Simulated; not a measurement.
# YAu2, a composed functional: a self-consistent calculation at fixed positions

Program: an electronic-structure code (development build), plane waves with its own PAW datasets. The cell is a crystal's, with a point defect. It was generated, and needn't be a real material.

## Input

Lengths are in Å, energies in eV and positions fractional. Keys for the starting density, mixing and convergence are left out.

```yaml
crystal:
  lattice:
    - [3.522556, 0.019216, -3.507077]
    - [-0.013469, 3.450276, -0.032685]
    - [3.599049, -0.046154, 3.58357]
  atoms:
    - { symbol: "Y", position: [0.493917, 0.491611, 0.048648] }
    - { symbol: Au, position: [0.956922, 0.072822, 0.957511] }
    - { symbol: Au, position: [0.475046, 0.998486, 0.542801] }
kpoints:
  mp_grid: { grid: [4, 5, 4], shift: [0.0, 0.5, 0.0] }
magnetization:
  spin_polarized: false
scf:
  occupations: { method: cold, width: 0.0715 }
  lower_state_search: "off"
hamiltonian:
  pseudopotentials: { kind: paw }
  xc: { exchange: rpbe, correlation: lda }
basis:
  ecutwfc: 420
```

## Result

- Free energy: -30414.3166 eV per cell, -10138.1055 eV per atom (its zero depends on the PAW datasets)
- Energy extrapolated to zero smearing: -30414.3161 eV per cell
- Valence electrons: 49
- k-points at the start of the run: 42
- Spin: not polarised

Electrons near each atom are the smooth valence density's integral over a sphere (radii in Å: Y 1.40, Au 1.40). The spheres may overlap, only waves up to 11 Å⁻¹ are summed, and the values aren't ionic charges.

| Atom | Electrons |
|---|---|
| Y 1 | 8.84 |
| Au 2 | 17.85 |
| Au 3 | 17.82 |

Long-wave Fourier components of the smooth valence density, as its integral over the cell times exp(-iG·r), in electrons:

| h k l | d, Å | Re | Im |
|---|---|---|---|
| 0 0 1 | 5.078 | 7.58 | 5.99 |
| 1 0 0 | 4.971 | -8.23 | 1.50 |
| 1 0 1 | 3.560 | 18.8 | 7.02 |
| 1 0 -1 | 3.544 | 19.7 | 3.57 |
| 0 1 0 | 3.450 | 19.0 | -6.04 |
| 0 1 -1 | 2.878 | -7.04 | -12.3 |
| 1 1 0 | 2.845 | 4.80 | -3.50 |
| 0 1 1 | 2.829 | -4.52 | 1.83 |
| 1 -1 0 | 2.824 | 2.10 | 5.72 |
| 0 0 2 | 2.539 | 20.7 | -2.56 |
| 1 1 -1 | 2.495 | 21.4 | 1.46 |
| 1 -1 1 | 2.487 | 18.8 | 5.63 |
| 2 0 0 | 2.485 | 21.7 | 8.32 |
| 1 1 1 | 2.468 | 23.1 | -1.12 |

This state isn't known to be the ground state.
